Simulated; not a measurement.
# P4Si2Al2, r2SCAN: a self-consistent calculation at fixed positions

Program: an electronic-structure code (development build), plane waves with its own PAW datasets. The cell is a known structure type with other elements put in, at an estimated volume. It was generated, and needn't be a real material.

## Input

Lengths are in Å, energies in eV and positions fractional. Keys for the starting density, mixing and convergence are left out.

```yaml
crystal:
  lattice:
    - [0.0, 5.707231, 0.0]
    - [5.707231, 0.0, 0.0]
    - [2.853615, 2.853615, -5.029624]
  atoms:
    - { symbol: P, position: [0.6679, 0.125, 0.25] }
    - { symbol: P, position: [0.875, 0.9179, 0.75] }
    - { symbol: P, position: [0.0821, 0.625, 0.25] }
    - { symbol: P, position: [0.375, 0.3321, 0.75] }
    - { symbol: Si, position: [0.0, 0.0, 0.0] }
    - { symbol: Si, position: [0.75, 0.25, 0.5] }
    - { symbol: Al, position: [0.25, 0.75, 0.5] }
    - { symbol: Al, position: [0.5, 0.5, 0.0] }
kpoints:
  mp_grid: { grid: [4, 4, 4], shift: [0.0, 0.0, 0.0] }
magnetization:
  spin_polarized: false
scf:
  occupations: { method: fermi_dirac }
  lower_state_search: "off"
hamiltonian:
  pseudopotentials: { kind: paw }
  xc: r2scan
basis:
  ecutwfc: 500
```

## Result

- Free energy: -5396.6932 eV per cell, -674.5866 eV per atom (its zero depends on the PAW datasets)
- Energy extrapolated to zero smearing: -5396.6296 eV per cell
- Valence electrons: 34
- k-points at the start of the run: 13
- Spin: not polarised

Electrons near each atom are the smooth valence density's integral over a sphere (radii in Å: P 1.39, Si 1.40, Al 1.40). The spheres may overlap, only waves up to 11 Å⁻¹ are summed, and the values aren't ionic charges.

| Atom | Electrons |
|---|---|
| P 1 | 4.75 |
| P 2 | 4.75 |
| P 3 | 4.75 |
| P 4 | 4.75 |
| Si 5 | 3.76 |
| Si 6 | 3.76 |
| Al 7 | 1.94 |
| Al 8 | 1.94 |

Long-wave Fourier components of the smooth valence density, as its integral over the cell times exp(-iG·r), in electrons:

| h k l | d, Å | Re | Im |
|---|---|---|---|
| 0 1 1 | 4.964 | 2.16 | 2.16 |
| 1 0 1 | 4.964 | 2.16 | -2.16 |
| 0 1 0 | 4.964 | 2.16 | -2.16 |
| 1 0 0 | 4.964 | 2.16 | 2.16 |
| 1 1 2 | 3.148 | 3.40 | -7.68 |
| 1 1 0 | 3.148 | 3.40 | 7.68 |
| 1 -1 1 | 3.148 | 3.40 | 7.68 |
| 1 -1 -1 | 3.148 | 3.40 | -7.68 |
| 0 1 2 | 2.891 | -0.11 | 0.11 |
| 1 0 2 | 2.891 | -0.11 | -0.11 |
| 0 1 -1 | 2.891 | -0.11 | -0.11 |
| 1 0 -1 | 2.891 | -0.11 | 0.11 |
| 0 2 1 | 2.854 | -3.53 | 0.00 |
| 2 0 1 | 2.854 | -3.53 | 0.00 |

This state isn't known to be the ground state.
